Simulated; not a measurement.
# O4Se, r2SCAN: a self-consistent calculation at fixed positions

Program: an electronic-structure code (development build), plane waves with its own PAW datasets. The system is an isolated atom, molecule or cluster in a periodic box.

## Input

Lengths are in Å, energies in eV and positions fractional. Keys for the starting density, mixing and convergence are left out.

```yaml
crystal:
  lattice:
    - [12.196835, 0.0, 0.0]
    - [0.0, 12.196835, 0.0]
    - [0.0, 0.0, 12.196835]
  atoms:
    - { symbol: O, position: [0.577437604, 0.418350851, 0.57743177] }
    - { symbol: O, position: [0.422562396, 0.418350851, 0.42256823] }
    - { symbol: Se, position: [0.5, 0.5, 0.5] }
    - { symbol: O, position: [0.577437604, 0.581649149, 0.42256823] }
    - { symbol: O, position: [0.422562396, 0.581649149, 0.57743177] }
kpoints:
  mp_grid: { grid: [1, 1, 1], shift: [0.0, 0.0, 0.0] }
magnetization:
  spin_polarized: false
scf:
  occupations: { method: fermi_dirac }
  lower_state_search: "off"
hamiltonian:
  pseudopotentials: { kind: paw }
  xc: r2scan
basis:
  ecutwfc: 500
```

## Result

- Free energy: -7740.1118 eV per cell, -1548.0224 eV per atom (its zero depends on the PAW datasets)
- Energy extrapolated to zero smearing: -7739.9214 eV per cell
- Valence electrons: 40
- k-points at the start of the run: 1
- Spin: not polarised

Electrons near each atom are the smooth valence density's integral over a sphere (radii in Å: O 0.95, Se 1.40). The spheres may overlap, only waves up to 11 Å⁻¹ are summed, and the values aren't ionic charges.

| Atom | Electrons |
|---|---|
| O 1 | 5.58 |
| O 2 | 5.58 |
| Se 3 | 17.91 |
| O 4 | 5.58 |
| O 5 | 5.58 |

Long-wave Fourier components of the smooth valence density, as its integral over the cell times exp(-iG·r), in electrons:

| h k l | d, Å | Re | Im |
|---|---|---|---|
| 0 0 1 | 12.197 | -36.2 | 0.00 |
| 0 1 0 | 12.197 | -35.9 | 0.00 |
| 1 0 0 | 12.197 | -36.2 | 0.00 |
| 0 1 1 | 8.624 | 32.6 | 0.00 |
| 0 1 -1 | 8.624 | 32.6 | 0.00 |
| 1 0 1 | 8.624 | 32.9 | 0.00 |
| 1 0 -1 | 8.624 | 32.9 | 0.00 |
| 1 1 0 | 8.624 | 32.6 | 0.00 |
| 1 -1 0 | 8.624 | 32.6 | 0.00 |
| 1 1 1 | 7.042 | -29.8 | 2.49 |
| 1 1 -1 | 7.042 | -29.8 | -2.49 |
| 1 -1 1 | 7.042 | -29.8 | -2.49 |
| 1 -1 -1 | 7.042 | -29.8 | 2.49 |
| 0 0 2 | 6.098 | 26.4 | 0.00 |

This state isn't known to be the ground state.
